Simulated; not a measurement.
# AuNi2, LDA with spin-orbit coupling: a self-consistent calculation at fixed positions

Program: an electronic-structure code (development build), plane waves with its own PAW datasets. The cell is a known structure type with other elements put in, at an estimated volume. It was generated, and needn't be a real material.

## Input

Lengths are in Å, energies in eV and positions fractional. Keys for the starting density, mixing and convergence are left out.

```yaml
crystal:
  lattice:
    - [0.0, 2.761909, 2.761909]
    - [2.761909, 0.0, 2.761909]
    - [2.761909, 2.761909, 0.0]
  atoms:
    - { symbol: Au, position: [0.0, 0.0, 0.0] }
    - { symbol: Ni, position: [0.25, 0.25, 0.25], spin: 2, spin_axis: [0.70822, -0.39041, 0.58822] }
    - { symbol: Ni, position: [0.75, 0.75, 0.75], spin: 2, spin_axis: [0.70822, -0.39041, 0.58822] }
kpoints:
  mp_grid: { grid: [6, 6, 6], shift: [0.0, 0.0, 0.0] }
magnetization:
  noncollinear: true
  spin_orbit: true
scf:
  occupations: { method: fermi_dirac, width: 0.0155 }
hamiltonian:
  pseudopotentials: { kind: paw_fr }
  xc: lda
basis:
  ecutwfc: 420
```

## Result

- Free energy: -24446.3817 eV per cell, -8148.7939 eV per atom (its zero depends on the PAW datasets)
- Energy extrapolated to zero smearing: -24446.3788 eV per cell
- Valence electrons: 55
- k-points at the start of the run: 112
- Spin: spinor wavefunctions
- Total spin moment of the cell: about (0.5, -0.5, 0.5) μB

Electrons near each atom are the smooth valence density's integral over a sphere (radii in Å: Au 1.40, Ni 1.38). The spheres may overlap, only waves up to 11 Å⁻¹ are summed, and the values aren't ionic charges. The spin moments are the program's own, under a smooth weight round each atom that overlaps its neighbours', so an atom can show some of a neighbour's spin and they needn't add up to the total.

| Atom | Electrons | Spin moment (x, y, z), μB |
|---|---|---|
| Au 1 | 18.35 | 0.05, -0.05, 0.05 |
| Ni 2 | 17.92 | 0.24, -0.23, 0.24 |
| Ni 3 | 17.92 | 0.24, -0.23, 0.24 |

Long-wave Fourier components of the smooth valence density, as its integral over the cell times exp(-iG·r), in electrons:

| h k l | d, Å | Re | Im |
|---|---|---|---|
| 0 0 1 | 3.189 | 12.2 | 0.00 |
| 0 1 0 | 3.189 | 12.2 | 0.00 |
| 1 0 0 | 3.189 | 12.2 | 0.00 |
| 1 1 1 | 3.189 | 12.2 | 0.00 |
| 0 1 1 | 2.762 | -15.3 | 0.00 |
| 1 0 1 | 2.762 | -15.3 | 0.00 |
| 1 1 0 | 2.762 | -15.3 | 0.00 |
| 0 1 -1 | 1.953 | 27.2 | 0.00 |
| 1 0 -1 | 1.953 | 27.2 | 0.00 |
| 1 1 2 | 1.953 | 27.2 | 0.00 |
| 1 -1 0 | 1.953 | 27.2 | 0.00 |
| 1 2 1 | 1.953 | 27.2 | 0.00 |
| 2 1 1 | 1.953 | 27.2 | 0.00 |
| 0 1 2 | 1.665 | 4.80 | 0.00 |

This state isn't known to be the ground state.
